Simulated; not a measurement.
# Fe2C2O6, PBE: a self-consistent calculation at fixed positions

Program: an electronic-structure code (development build), plane waves with its own PAW datasets. The cell matches entry 9014367 of the Crystallography Open Database, at 1.014 times its volume per atom.

## Input

Lengths are in Å, energies in eV and positions fractional. Keys for the starting density, mixing and convergence are left out.

```yaml
crystal:
  lattice:
    - [2.1828843, 1.26028897, 4.19178877]
    - [-2.1828843, 1.26028897, 4.19178877]
    - [0.0, -2.52057794, 4.19178877]
  atoms:
    - { symbol: Fe, position: [0.0, 0.0, 0.0] }
    - { symbol: Fe, position: [0.5, 0.5, 0.5] }
    - { symbol: C, position: [0.25, 0.25, 0.25] }
    - { symbol: C, position: [0.75, 0.75, 0.75] }
    - { symbol: O, position: [0.5404, 0.9596, 0.25] }
    - { symbol: O, position: [0.25, 0.5404, 0.9596] }
    - { symbol: O, position: [0.9596, 0.25, 0.5404] }
    - { symbol: O, position: [0.4596, 0.0404, 0.75] }
    - { symbol: O, position: [0.75, 0.4596, 0.0404] }
    - { symbol: O, position: [0.0404, 0.75, 0.4596] }
kpoints:
  mp_grid: { grid: [5, 5, 5], shift: [0.5, 0.5, 0.5] }
magnetization:
  spin_polarized: false
scf:
  occupations: { method: fermi_dirac }
hamiltonian:
  pseudopotentials: { kind: paw }
  xc: pbe
basis:
  ecutwfc: 420
```

## Result

- Free energy: -12861.0776 eV per cell, -1286.1078 eV per atom (its zero depends on the PAW datasets)
- Energy extrapolated to zero smearing: -12861.0737 eV per cell
- Valence electrons: 76
- k-points at the start of the run: 19
- Spin: not polarised

Electrons near each atom are the smooth valence density's integral over a sphere (radii in Å: Fe 1.40, C 1.06, O 0.95). The spheres may overlap, only waves up to 11 Å⁻¹ are summed, and the values aren't ionic charges.

| Atom | Electrons |
|---|---|
| Fe 1 | 17.50 |
| Fe 2 | 17.50 |
| C 3 | 6.25 |
| C 4 | 6.25 |
| O 5 | 6.12 |
| O 6 | 6.12 |
| O 7 | 6.12 |
| O 8 | 6.12 |
| O 9 | 6.12 |
| O 10 | 6.12 |

Long-wave Fourier components of the smooth valence density, as its integral over the cell times exp(-iG·r), in electrons:

| h k l | d, Å | Re | Im |
|---|---|---|---|
| 0 1 1 | 3.240 | 14.8 | 0.00 |
| 1 0 1 | 3.240 | 14.8 | 0.00 |
| 1 1 0 | 3.240 | 14.8 | 0.00 |
| 1 1 2 | 2.417 | 26.7 | 0.00 |
| 1 2 1 | 2.417 | 26.7 | 0.00 |
| 2 1 1 | 2.417 | 26.7 | 0.00 |
| 0 1 -1 | 2.183 | 11.7 | 0.00 |
| 1 0 -1 | 2.183 | 11.7 | 0.00 |
| 1 -1 0 | 2.183 | 11.7 | 0.00 |
| 2 2 2 | 2.096 | -4.10 | 0.00 |
| 0 1 2 | 1.936 | -14.1 | 0.00 |
| 0 2 1 | 1.936 | 14.1 | 0.00 |
| 1 0 2 | 1.936 | 14.1 | 0.00 |
| 2 0 1 | 1.936 | -14.1 | 0.00 |

This state isn't known to be the ground state.
